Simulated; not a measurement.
# S4In4Br4, r2SCAN: a self-consistent calculation at fixed positions

Program: an electronic-structure code (development build), plane waves with its own PAW datasets. The cell is a known structure type with other elements put in, then strained and with its atoms displaced. It was generated, and needn't be a real material.

## Input

Lengths are in Å, energies in eV and positions fractional. Keys for the starting density, mixing and convergence are left out.

```yaml
crystal:
  lattice:
    - [7.198446, 0.007029, 0.02382]
    - [0.007246, 7.417229, -0.000379]
    - [3.435562, 0.002961, 7.24156]
  atoms:
    - { symbol: S, position: [0.78, 0.125361, 0.451178] }
    - { symbol: S, position: [0.714954, 0.627048, 0.067987] }
    - { symbol: S, position: [0.232766, 0.873695, 0.55273] }
    - { symbol: S, position: [0.261975, 0.364647, 0.939827] }
    - { symbol: In, position: [0.846752, 0.300042, 0.132342] }
    - { symbol: In, position: [0.638928, 0.782957, 0.378008] }
    - { symbol: In, position: [0.154596, 0.698382, 0.880377] }
    - { symbol: In, position: [0.35905, 0.196066, 0.611641] }
    - { symbol: Br, position: [0.781996, 0.109462, 0.903675] }
    - { symbol: Br, position: [0.726992, 0.601314, 0.581864] }
    - { symbol: Br, position: [0.241847, 0.900364, 0.073305] }
    - { symbol: Br, position: [0.256066, 0.390596, 0.417131] }
kpoints:
  mp_grid: { grid: [3, 3, 3], shift: [0.0, 0.0, 0.5] }
magnetization:
  spin_polarized: false
scf:
  occupations: { method: fermi_dirac, width: 0.0109 }
  lower_state_search: "off"
hamiltonian:
  pseudopotentials: { kind: paw }
  xc: r2scan
basis:
  ecutwfc: 500
```

## Result

- Free energy: -37249.9903 eV per cell, -3104.1659 eV per atom (its zero depends on the PAW datasets)
- Energy extrapolated to zero smearing: -37249.9903 eV per cell
- Valence electrons: 104
- k-points at the start of the run: 14
- Spin: not polarised

Electrons near each atom are the smooth valence density's integral over a sphere (radii in Å: S 1.32, In 1.40, Br 1.40). The spheres may overlap, only waves up to 11 Å⁻¹ are summed, and the values aren't ionic charges.

| Atom | Electrons |
|---|---|
| S 1 | 5.07 |
| S 2 | 5.12 |
| S 3 | 5.12 |
| S 4 | 5.12 |
| In 5 | 11.24 |
| In 6 | 11.33 |
| In 7 | 11.26 |
| In 8 | 11.27 |
| Br 9 | 6.08 |
| Br 10 | 6.13 |
| Br 11 | 6.11 |
| Br 12 | 6.10 |

Long-wave Fourier components of the smooth valence density, as its integral over the cell times exp(-iG·r), in electrons:

| h k l | d, Å | Re | Im |
|---|---|---|---|
| 0 1 0 | 7.417 | -0.72 | -0.36 |
| 0 0 1 | 7.230 | -1.33 | -0.58 |
| 1 0 0 | 6.493 | -1.16 | -0.45 |
| 1 0 1 | 6.394 | 38.5 | -0.31 |
| 0 1 -1 | 5.178 | -6.26 | -0.85 |
| 0 1 1 | 5.177 | -6.18 | 2.16 |
| 1 1 0 | 4.890 | -2.89 | -3.32 |
| 1 -1 0 | 4.881 | -4.03 | 0.53 |
| 1 1 1 | 4.847 | 3.84 | 1.27 |
| 1 -1 1 | 4.839 | -6.20 | -0.23 |
| 1 0 -1 | 4.041 | -1.47 | -0.91 |
| 1 0 2 | 3.970 | 0.76 | -2.03 |
| 0 2 0 | 3.709 | -25.7 | -2.09 |
| 0 0 2 | 3.615 | 19.6 | 0.36 |

This state isn't known to be the ground state.
